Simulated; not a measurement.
# Cu2Na2Te2, PBE0: a self-consistent calculation at fixed positions

Program: an electronic-structure code (development build), plane waves with its own PAW datasets. The cell is strained, with displaced atoms. It was generated, and needn't be a real material.

## Input

Lengths are in Å, energies in eV and positions fractional. Keys for the starting density, mixing and convergence are left out.

```yaml
crystal:
  lattice:
    - [4.440435, -0.012027, 0.069704]
    - [-0.012027, 4.342125, 0.091282]
    - [0.11315, 0.148176, 7.052772]
  atoms:
    - { symbol: Cu, position: [0.802124, 0.221564, 0.521687] }
    - { symbol: Cu, position: [0.245679, 0.685315, 0.510154] }
    - { symbol: Na, position: [0.33127, 0.305845, 0.187901] }
    - { symbol: Na, position: [0.784912, 0.788332, 0.836709] }
    - { symbol: Te, position: [0.295488, 0.290566, 0.698785] }
    - { symbol: Te, position: [0.86398, 0.756001, 0.301716] }
kpoints:
  mp_grid: { grid: [2, 3, 2], shift: [0, 0, 0] }
magnetization:
  spin_polarized: false
scf:
  occupations: { method: fermi_dirac, width: 0.1103 }
hamiltonian:
  pseudopotentials: { kind: paw }
  xc: pbe0
basis:
  ecutwfc: 420
```

## Result

The hybrid ran on the mesh above. Its free energy and density were then corrected to a 4×4×3 mesh, by adding the change that a PBE run showed between the two meshes.

- Free energy: -30191.2404 eV per cell, -5031.8734 eV per atom (its zero depends on the PAW datasets)
- Valence electrons: 88
- k-points at the start of the run: 8
- Spin: not polarised

Electrons near each atom are the smooth valence density's integral over a sphere (radii in Å: Cu 1.40, Na 1.40, Te 1.40). The spheres may overlap, only waves up to 11 Å⁻¹ are summed, and the values aren't ionic charges.

| Atom | Electrons |
|---|---|
| Cu 1 | 18.61 |
| Cu 2 | 19.09 |
| Na 3 | 8.25 |
| Na 4 | 8.23 |
| Te 5 | 14.50 |
| Te 6 | 14.35 |

Long-wave Fourier components of the smooth valence density, as the integral over the cell of the density times exp(-iG·r), in electrons:

| h k l | d, Å | Re | Im |
|---|---|---|---|
| 0 0 1 | 7.045 | -37.5 | 3.01 |
| 1 0 0 | 4.439 | 8.43 | -2.63 |
| 0 1 0 | 4.339 | -7.00 | -0.47 |
| 1 0 1 | 3.811 | -1.90 | -1.87 |
| 0 1 1 | 3.766 | 14.1 | 2.52 |
| 1 0 -1 | 3.703 | -12.6 | 7.45 |
| 0 1 -1 | 3.627 | -5.35 | 1.13 |
| 0 0 2 | 3.523 | 4.94 | -4.85 |
| 1 -1 0 | 3.113 | 3.90 | 5.41 |
| 1 1 0 | 3.093 | 2.39 | 23.8 |
| 1 1 1 | 2.888 | -23.7 | -3.44 |
| 1 -1 -1 | 2.856 | 33.9 | -9.59 |
| 1 -1 1 | 2.839 | 18.9 | -11.6 |
| 1 0 2 | 2.803 | -13.0 | 8.58 |

This state isn't known to be the ground state.
